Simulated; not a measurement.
# NaIrRb2H6, r2SCAN +U: a self-consistent calculation at fixed positions

Program: an electronic-structure code (development build), plane waves with its own PAW datasets. The cell is a known structure type with other elements put in, at an estimated volume. It was generated, and needn't be a real material.

## Input

Lengths are in Å, energies in eV and positions fractional. Keys for the starting density, mixing and convergence are left out.

```yaml
crystal:
  lattice:
    - [0.0, 4.038315, 4.038315]
    - [4.038315, 0.0, 4.038315]
    - [4.038315, 4.038315, 0.0]
  atoms:
    - { symbol: Na, position: [0.5, 0.5, 0.5] }
    - { symbol: Ir, position: [0.0, 0.0, 0.0] }
    - { symbol: Rb, position: [0.25, 0.25, 0.25] }
    - { symbol: Rb, position: [0.75, 0.75, 0.75] }
    - { symbol: H, position: [0.766, 0.234, 0.234] }
    - { symbol: H, position: [0.234, 0.766, 0.234] }
    - { symbol: H, position: [0.234, 0.766, 0.766] }
    - { symbol: H, position: [0.766, 0.234, 0.766] }
    - { symbol: H, position: [0.234, 0.234, 0.766] }
    - { symbol: H, position: [0.766, 0.766, 0.234] }
kpoints:
  mp_grid: { grid: [4, 4, 4], shift: [0.0, 0.0, 0.0] }
magnetization:
  spin_polarized: false
scf:
  occupations: { method: fermi_dirac }
  lower_state_search: "off"
hamiltonian:
  pseudopotentials: { kind: paw }
  xc: r2scan
  hubbard:
    projectors: all-electron-ortho-atomic
    sites: [{ species: Ir, l: d, u_eff: 2.91 }]
basis:
  ecutwfc: 500
```

## Result

- Free energy: -20090.0759 eV per cell, -2009.0076 eV per atom (its zero depends on the PAW datasets)
- Energy extrapolated to zero smearing: -20090.0759 eV per cell
- Valence electrons: 50
- k-points at the start of the run: 8
- Spin: not polarised

Electrons near each atom are the smooth valence density's integral over a sphere (radii in Å: Na 1.40, Ir 1.40, Rb 1.40, H 0.66). The spheres may overlap, only waves up to 11 Å⁻¹ are summed, and the values aren't ionic charges.

| Atom | Electrons |
|---|---|
| Na 1 | 8.38 |
| Ir 2 | 15.86 |
| Rb 3 | 7.52 |
| Rb 4 | 7.52 |
| H 5 | 0.65 |
| H 6 | 0.65 |
| H 7 | 0.65 |
| H 8 | 0.65 |
| H 9 | 0.65 |
| H 10 | 0.65 |

Eigenvalues of the Hubbard occupation matrices (for one spin):

- Ir 2 5d: 0.52 0.52 0.98 0.98 0.98

Long-wave Fourier components of the smooth valence density, as its integral over the cell times exp(-iG·r), in electrons:

| h k l | d, Å | Re | Im |
|---|---|---|---|
| 0 0 1 | 4.663 | 6.47 | 0.00 |
| 0 1 0 | 4.663 | 6.47 | 0.00 |
| 1 0 0 | 4.663 | 6.47 | 0.00 |
| 1 1 1 | 4.663 | 6.47 | 0.00 |
| 0 1 1 | 4.038 | 10.3 | 0.00 |
| 1 0 1 | 4.038 | 10.3 | 0.00 |
| 1 1 0 | 4.038 | 10.3 | 0.00 |
| 0 1 -1 | 2.856 | 22.3 | 0.00 |
| 1 0 -1 | 2.856 | 22.3 | 0.00 |
| 1 1 2 | 2.856 | 22.3 | 0.00 |
| 1 2 1 | 2.856 | 22.3 | 0.00 |
| 1 -1 0 | 2.856 | 22.3 | 0.00 |
| 2 1 1 | 2.856 | 22.3 | 0.00 |
| 0 1 2 | 2.435 | 1.48 | 0.00 |

This state isn't known to be the ground state.
